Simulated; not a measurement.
# Na2Sc2Se4Bi2O2Br2, PBE: a self-consistent calculation at fixed positions

Program: an electronic-structure code (development build), plane waves with its own PAW datasets. The cell is a stack of two films. It was generated, and needn't be a real material.

## Input

Lengths are in Å, energies in eV and positions fractional. Keys for the starting density, mixing and convergence are left out.

```yaml
crystal:
  lattice:
    - [7.829662, -0.128211, -0.017238]
    - [-0.602577, 4.010701, 0.150484]
    - [-0.024503, 0.424082, 10.864997]
  atoms:
    - { symbol: Na, position: [0.906525, 0.28251, 0.029142] }
    - { symbol: Na, position: [0.83653, 0.717919, 0.337534] }
    - { symbol: Sc, position: [0.388223, 0.009212, 0.176687] }
    - { symbol: Sc, position: [0.279015, 0.440855, 0.469762] }
    - { symbol: Se, position: [0.631166, 0.662157, 0.100095] }
    - { symbol: Se, position: [0.53464, 0.090108, 0.37713] }
    - { symbol: Se, position: [0.133881, 0.31247, 0.245301] }
    - { symbol: Se, position: [0.056874, 0.848659, 0.520849] }
    - { symbol: Bi, position: [0.924773, 0.058637, 0.689475] }
    - { symbol: Bi, position: [0.623196, 0.552526, 0.886071] }
    - { symbol: O, position: [0.783424, 0.051291, 0.881904] }
    - { symbol: O, position: [0.759706, 0.57529, 0.691229] }
    - { symbol: Br, position: [0.433641, 0.052586, 0.711268] }
    - { symbol: Br, position: [0.121688, 0.519709, 0.897927] }
kpoints:
  mp_grid: { grid: [3, 5, 2], shift: [0.0, 0.5, 0.0] }
magnetization:
  spin_polarized: false
scf:
  occupations: { method: fermi_dirac }
  lower_state_search: "off"
hamiltonian:
  pseudopotentials: { kind: paw }
  xc: pbe
basis:
  ecutwfc: 420
```

## Result

- Free energy: -60621.8312 eV per cell, -4330.1308 eV per atom (its zero depends on the PAW datasets)
- Energy extrapolated to zero smearing: -60621.8282 eV per cell
- Valence electrons: 160
- k-points at the start of the run: 16
- Spin: not polarised

Electrons near each atom are the smooth valence density's integral over a sphere (radii in Å: Na 1.40, Sc 1.40, Se 1.40, Bi 1.40, O 0.95, Br 1.40). The spheres may overlap, only waves up to 11 Å⁻¹ are summed, and the values aren't ionic charges.

| Atom | Electrons |
|---|---|
| Na 1 | 8.76 |
| Na 2 | 8.27 |
| Sc 3 | 9.45 |
| Sc 4 | 9.31 |
| Se 5 | 15.26 |
| Se 6 | 15.06 |
| Se 7 | 15.04 |
| Se 8 | 15.31 |
| Bi 9 | 12.78 |
| Bi 10 | 12.82 |
| O 11 | 5.62 |
| O 12 | 5.55 |
| Br 13 | 6.04 |
| Br 14 | 6.13 |

Long-wave Fourier components of the smooth valence density, as its integral over the cell times exp(-iG·r), in electrons:

| h k l | d, Å | Re | Im |
|---|---|---|---|
| 0 0 1 | 10.842 | -3.72 | -11.3 |
| 1 0 0 | 7.724 | 3.98 | 13.7 |
| 1 0 1 | 6.313 | -30.9 | 34.7 |
| 1 0 -1 | 6.268 | 4.05 | 9.43 |
| 0 0 2 | 5.421 | -3.10 | 4.85 |
| 1 0 2 | 4.453 | -0.57 | -10.2 |
| 1 0 -2 | 4.421 | 7.51 | 10.5 |
| 0 1 0 | 3.991 | 4.09 | -1.19 |
| 2 0 0 | 3.862 | 11.5 | -15.9 |
| 0 1 1 | 3.842 | -26.6 | -1.84 |
| 1 -1 0 | 3.811 | 18.2 | 1.82 |
| 1 -1 -1 | 3.676 | -0.52 | 14.1 |
| 0 1 -1 | 3.656 | -13.4 | -4.09 |
| 2 0 1 | 3.647 | -22.0 | -9.13 |

This state isn't known to be the ground state.
